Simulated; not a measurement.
# K4Al2Li2F12, r2SCAN: a self-consistent calculation at fixed positions

Program: an electronic-structure code (development build), plane waves with its own PAW datasets. The cell is a crystal's, with a point defect. It was generated, and needn't be a real material.

## Input

Lengths are in Å, energies in eV and positions fractional. Keys for the starting density, mixing and convergence are left out.

```yaml
crystal:
  lattice:
    - [-3.754718, -0.164214, 3.996039]
    - [3.81776, -0.115701, 4.059081]
    - [0.048513, 7.911467, -0.279915]
  atoms:
    - { symbol: K, position: [0.992153, 0.50899, 0.233673] }
    - { symbol: K, position: [0.483864, 0.011439, 0.731922] }
    - { symbol: K, position: [0.96217, 0.522041, 0.757997] }
    - { symbol: K, position: [0.506406, 0.018338, 0.248574] }
    - { symbol: Al, position: [0.01349, 0.990439, 0.51317] }
    - { symbol: Li, position: [0.490856, 0.528434, 0.985709] }
    - { symbol: Al, position: [0.994324, 0.999097, 0.994956] }
    - { symbol: Li, position: [0.489843, 0.5188, 0.491733] }
    - { symbol: F, position: [0.257134, 0.737048, 0.492925] }
    - { symbol: F, position: [0.750664, 0.228081, 0.002383] }
    - { symbol: F, position: [0.995369, 0.003325, 0.248777] }
    - { symbol: F, position: [0.499454, 0.496458, 0.728682] }
    - { symbol: F, position: [0.243314, 0.769594, 0.999143] }
    - { symbol: F, position: [0.712787, 0.263322, 0.507158] }
    - { symbol: F, position: [0.015232, 0.002988, 0.769632] }
    - { symbol: F, position: [0.50782, 0.504517, 0.290662] }
    - { symbol: F, position: [0.224661, 0.245788, 0.993269] }
    - { symbol: F, position: [0.727779, 0.738715, 0.512158] }
    - { symbol: F, position: [0.284249, 0.282273, 0.498579] }
    - { symbol: F, position: [0.779648, 0.745023, 0.986837] }
kpoints:
  mp_grid: { grid: [4, 3, 3], shift: [0.0, 0.5, 0.0] }
magnetization:
  spin_polarized: false
scf:
  occupations: { method: gaussian, width: 0.0993 }
  lower_state_search: "off"
hamiltonian:
  pseudopotentials: { kind: paw }
  xc: r2scan
basis:
  ecutwfc: 500
```

## Result

- Free energy: -17405.9726 eV per cell, -870.2986 eV per atom (its zero depends on the PAW datasets)
- Energy extrapolated to zero smearing: -17405.9726 eV per cell
- Valence electrons: 132
- k-points at the start of the run: 19
- Spin: not polarised

Electrons near each atom are the smooth valence density's integral over a sphere (radii in Å: K 1.40, Al 1.40, Li 1.40, F 0.96). The spheres may overlap, only waves up to 11 Å⁻¹ are summed, and the values aren't ionic charges.

| Atom | Electrons |
|---|---|
| K 1 | 7.87 |
| K 2 | 7.90 |
| K 3 | 7.92 |
| K 4 | 7.87 |
| Al 5 | 2.08 |
| Li 6 | 3.27 |
| Al 7 | 3.93 |
| Li 8 | 6.67 |
| F 9 | 6.77 |
| F 10 | 6.79 |
| F 11 | 6.76 |
| F 12 | 6.76 |
| F 13 | 6.81 |
| F 14 | 6.71 |
| F 15 | 6.82 |
| F 16 | 6.78 |
| F 17 | 6.77 |
| F 18 | 6.73 |
| F 19 | 6.71 |
| F 20 | 6.79 |

Long-wave Fourier components of the smooth valence density, as the integral over the cell of the density times exp(-iG·r), in electrons:

| h k l | d, Å | Re | Im |
|---|---|---|---|
| 0 0 1 | 7.896 | -1.44 | 1.65 |
| 0 1 0 | 5.559 | -3.38 | 0.70 |
| 1 0 0 | 5.466 | -4.03 | 1.02 |
| 0 1 -1 | 4.630 | 7.18 | 0.31 |
| 1 0 -1 | 4.620 | 12.2 | 0.45 |
| 0 1 1 | 4.465 | 5.29 | -0.15 |
| 1 0 1 | 4.378 | 11.2 | -0.10 |
| 1 1 0 | 4.020 | 6.49 | 1.41 |
| 0 0 2 | 3.948 | 6.93 | 1.81 |
| 1 -1 0 | 3.786 | 6.62 | -5.41 |
| 1 1 -1 | 3.688 | -4.18 | -1.23 |
| 1 1 1 | 3.485 | -0.36 | -3.25 |
| 1 -1 -1 | 3.432 | -5.08 | -1.55 |
| 1 -1 1 | 3.396 | 0.73 | 2.08 |

This state isn't known to be the ground state.
